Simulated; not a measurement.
# Os2P4, PBE: a self-consistent calculation at fixed positions

Program: an electronic-structure code (development build), plane waves with its own PAW datasets. The cell is disordered. It was generated, and needn't be a real material.

## Input

Lengths are in Å, energies in eV and positions fractional. Keys for the starting density, mixing and convergence are left out.

```yaml
crystal:
  lattice:
    - [5.144169, -0.596435, 1.271606]
    - [0.69845, 4.000407, 0.60696]
    - [0.647611, 0.682891, 4.916954]
  atoms:
    - { symbol: Os, position: [0.291104, 0.034741, 0.025728] }
    - { symbol: Os, position: [0.014043, 0.420558, 0.407012] }
    - { symbol: P, position: [0.978279, 0.618135, 0.860539] }
    - { symbol: P, position: [0.599455, 0.637865, 0.269948] }
    - { symbol: P, position: [0.572738, 0.591086, 0.767057] }
    - { symbol: P, position: [0.432387, 0.084173, 0.469871] }
kpoints:
  mp_grid: { grid: [4, 5, 4], shift: [0.5, 0.0, 0.5] }
magnetization:
  spin_polarized: false
scf:
  occupations: { method: fermi_dirac }
  lower_state_search: "off"
hamiltonian:
  pseudopotentials: { kind: paw }
  xc: pbe
basis:
  ecutwfc: 420
```

## Result

- Free energy: -25787.3139 eV per cell, -4297.8857 eV per atom (its zero depends on the PAW datasets)
- Energy extrapolated to zero smearing: -25787.2272 eV per cell
- Valence electrons: 52
- k-points at the start of the run: 40
- Spin: not polarised

Electrons near each atom are the smooth valence density's integral over a sphere (radii in Å: Os 1.40, P 1.39). The spheres may overlap, only waves up to 11 Å⁻¹ are summed, and the values aren't ionic charges.

| Atom | Electrons |
|---|---|
| Os 1 | 14.72 |
| Os 2 | 14.71 |
| P 3 | 4.54 |
| P 4 | 4.96 |
| P 5 | 4.81 |
| P 6 | 4.86 |

Long-wave Fourier components of the smooth valence density, as the integral over the cell of the density times exp(-iG·r), in electrons:

| h k l | d, Å | Re | Im |
|---|---|---|---|
| 1 0 0 | 5.007 | 4.00 | -11.0 |
| 0 0 1 | 4.502 | 0.76 | -6.94 |
| 1 0 1 | 4.095 | -10.8 | -12.4 |
| 0 1 0 | 3.916 | -2.52 | -3.94 |
| 0 1 1 | 3.494 | 10.7 | 5.25 |
| 1 1 1 | 3.267 | -0.63 | 0.90 |
| 1 -1 0 | 3.106 | -6.83 | -6.47 |
| 1 1 0 | 3.064 | -14.9 | -13.9 |
| 1 0 -1 | 2.901 | -5.20 | -3.78 |
| 0 1 -1 | 2.607 | 14.3 | 1.01 |
| 2 0 1 | 2.584 | -13.1 | 2.28 |
| 1 -1 -1 | 2.583 | 3.37 | -13.8 |
| 1 -1 1 | 2.532 | 6.65 | -7.25 |
| 2 0 0 | 2.503 | 3.56 | 1.57 |

This state isn't known to be the ground state.
